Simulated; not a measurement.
# Ag5Sr, PBE: a self-consistent calculation at fixed positions

Program: an electronic-structure code (development build), plane waves with its own PAW datasets. The cell matches entry 1509929 of the Crystallography Open Database, at 1.042 times its volume per atom.

## Input

Lengths are in Å, energies in eV and positions fractional. Keys for the starting density, mixing and convergence are left out.

```yaml
crystal:
  lattice:
    - [2.87662, 4.982448, 0.0]
    - [-2.87662, 4.982448, 0.0]
    - [0.0, 0.0, 4.682681]
  atoms:
    - { symbol: Ag, position: [0.3333, 0.3334, 0.0] }
    - { symbol: Ag, position: [0.6666, 0.6667, 0.0] }
    - { symbol: Ag, position: [0.5, 0.5, 0.5] }
    - { symbol: Ag, position: [0.5, 0.0, 0.5] }
    - { symbol: Ag, position: [0.0, 0.5, 0.5] }
    - { symbol: Sr, position: [0.0, 0.0, 0.0] }
kpoints:
  mp_grid: { grid: [4, 4, 4], shift: [0.0, 0.0, 0.0] }
magnetization:
  spin_polarized: false
scf:
  occupations: { method: fermi_dirac, width: 0.0126 }
  lower_state_search: "off"
hamiltonian:
  pseudopotentials: { kind: paw }
  xc: pbe
basis:
  ecutwfc: 420
```

## Result

- Free energy: -41498.0897 eV per cell, -6916.3483 eV per atom (its zero depends on the PAW datasets)
- Energy extrapolated to zero smearing: -41498.0878 eV per cell
- Valence electrons: 105
- k-points at the start of the run: 21
- Spin: not polarised

Electrons near each atom are the smooth valence density's integral over a sphere (radii in Å: Ag 1.40, Sr 1.40). The spheres may overlap, only waves up to 11 Å⁻¹ are summed, and the values aren't ionic charges.

| Atom | Electrons |
|---|---|
| Ag 1 | 18.07 |
| Ag 2 | 18.07 |
| Ag 3 | 18.07 |
| Ag 4 | 18.07 |
| Ag 5 | 18.07 |
| Sr 6 | 7.98 |

Long-wave Fourier components of the smooth valence density, as its integral over the cell times exp(-iG·r), in electrons:

| h k l | d, Å | Re | Im |
|---|---|---|---|
| 0 1 0 | 4.982 | -25.4 | 0.01 |
| 1 0 0 | 4.982 | -25.4 | -0.01 |
| 1 1 0 | 4.982 | -25.4 | 0.00 |
| 0 0 1 | 4.683 | -9.02 | 0.00 |
| 0 1 1 | 3.412 | 5.30 | 0.00 |
| 0 1 -1 | 3.412 | 5.30 | 0.00 |
| 1 0 1 | 3.412 | 5.30 | 0.00 |
| 1 0 -1 | 3.412 | 5.30 | 0.00 |
| 1 1 1 | 3.412 | 5.30 | 0.00 |
| 1 1 -1 | 3.412 | 5.30 | 0.00 |
| 1 -1 0 | 2.877 | 16.6 | 0.02 |
| 1 2 0 | 2.877 | 16.6 | -0.01 |
| 2 1 0 | 2.877 | 16.6 | 0.01 |
| 0 2 0 | 2.491 | 25.1 | 0.01 |

This state isn't known to be the ground state.
